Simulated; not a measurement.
# Pt4Hg2Br4, a composed functional: a self-consistent calculation at fixed positions

Program: an electronic-structure code (development build), plane waves with its own PAW datasets. The cell is a known structure type with other elements put in, at an estimated volume, with no exact symmetry. It was generated, and needn't be a real material.

## Input

Lengths are in Å, energies in eV and positions fractional. Keys for the starting density, mixing and convergence are left out.

```yaml
crystal:
  lattice:
    - [4.15465951, 0.01294024, -0.02531218]
    - [0.02564418, 8.14249275, -0.01014561]
    - [-2.03202197, -0.01417753, 6.3956854]
  atoms:
    - { symbol: Pt, position: [0.568891, 0.142051, 0.361356] }
    - { symbol: Pt, position: [0.337991, 0.642865, 0.061928] }
    - { symbol: Pt, position: [0.384603, 0.851621, 0.571341] }
    - { symbol: Pt, position: [0.592584, 0.339015, 0.899796] }
    - { symbol: Hg, position: [0.970521, 0.970642, 0.002221] }
    - { symbol: Hg, position: [0.997776, 0.490709, 0.515576] }
    - { symbol: Br, position: [0.204924, 0.396385, 0.258651] }
    - { symbol: Br, position: [0.805743, 0.835702, 0.271643] }
    - { symbol: Br, position: [0.85313, 0.628233, 0.817268] }
    - { symbol: Br, position: [0.180346, 0.126395, 0.75615] }
kpoints:
  mp_grid: { grid: [5, 3, 3], shift: [0.0, 0.5, 0.0] }
magnetization:
  spin_polarized: false
scf:
  occupations: { method: fermi_dirac }
  lower_state_search: "off"
hamiltonian:
  pseudopotentials: { kind: paw }
  xc: { exchange: { b88: 0.21, rpbe: 0.79 }, correlation: pbesol }
basis:
  ecutwfc: 420
```

## Result

- Free energy: -89111.4678 eV per cell, -8911.1468 eV per atom (its zero depends on the PAW datasets)
- Energy extrapolated to zero smearing: -89111.4065 eV per cell
- Valence electrons: 140
- k-points at the start of the run: 23
- Spin: not polarised

Electrons near each atom are the smooth valence density's integral over a sphere (radii in Å: Pt 1.40, Hg 1.40, Br 1.40). The spheres may overlap, only waves up to 11 Å⁻¹ are summed, and the values aren't ionic charges.

| Atom | Electrons |
|---|---|
| Pt 1 | 16.76 |
| Pt 2 | 17.20 |
| Pt 3 | 16.77 |
| Pt 4 | 16.84 |
| Hg 5 | 18.68 |
| Hg 6 | 18.72 |
| Br 7 | 6.37 |
| Br 8 | 6.26 |
| Br 9 | 6.51 |
| Br 10 | 6.21 |

Long-wave Fourier components of the smooth valence density, as its integral over the cell times exp(-iG·r), in electrons:

| h k l | d, Å | Re | Im |
|---|---|---|---|
| 0 1 0 | 8.142 | -0.74 | 3.17 |
| 0 0 1 | 6.383 | 4.54 | -0.87 |
| 0 1 -1 | 5.029 | 2.93 | 6.68 |
| 0 1 1 | 5.018 | 1.77 | -2.37 |
| 0 2 0 | 4.071 | 12.3 | 5.31 |
| 1 0 0 | 3.952 | -3.93 | -5.00 |
| 1 0 -1 | 3.950 | 1.85 | -0.48 |
| 1 1 -1 | 3.563 | 26.8 | 10.5 |
| 1 1 0 | 3.563 | 11.0 | 11.6 |
| 1 -1 0 | 3.548 | -19.2 | -3.79 |
| 1 -1 -1 | 3.544 | 27.2 | -2.61 |
| 0 2 -1 | 3.436 | 9.78 | -3.74 |
| 0 2 1 | 3.429 | -15.0 | -3.70 |
| 0 0 2 | 3.192 | 31.7 | 6.00 |

This state isn't known to be the ground state.
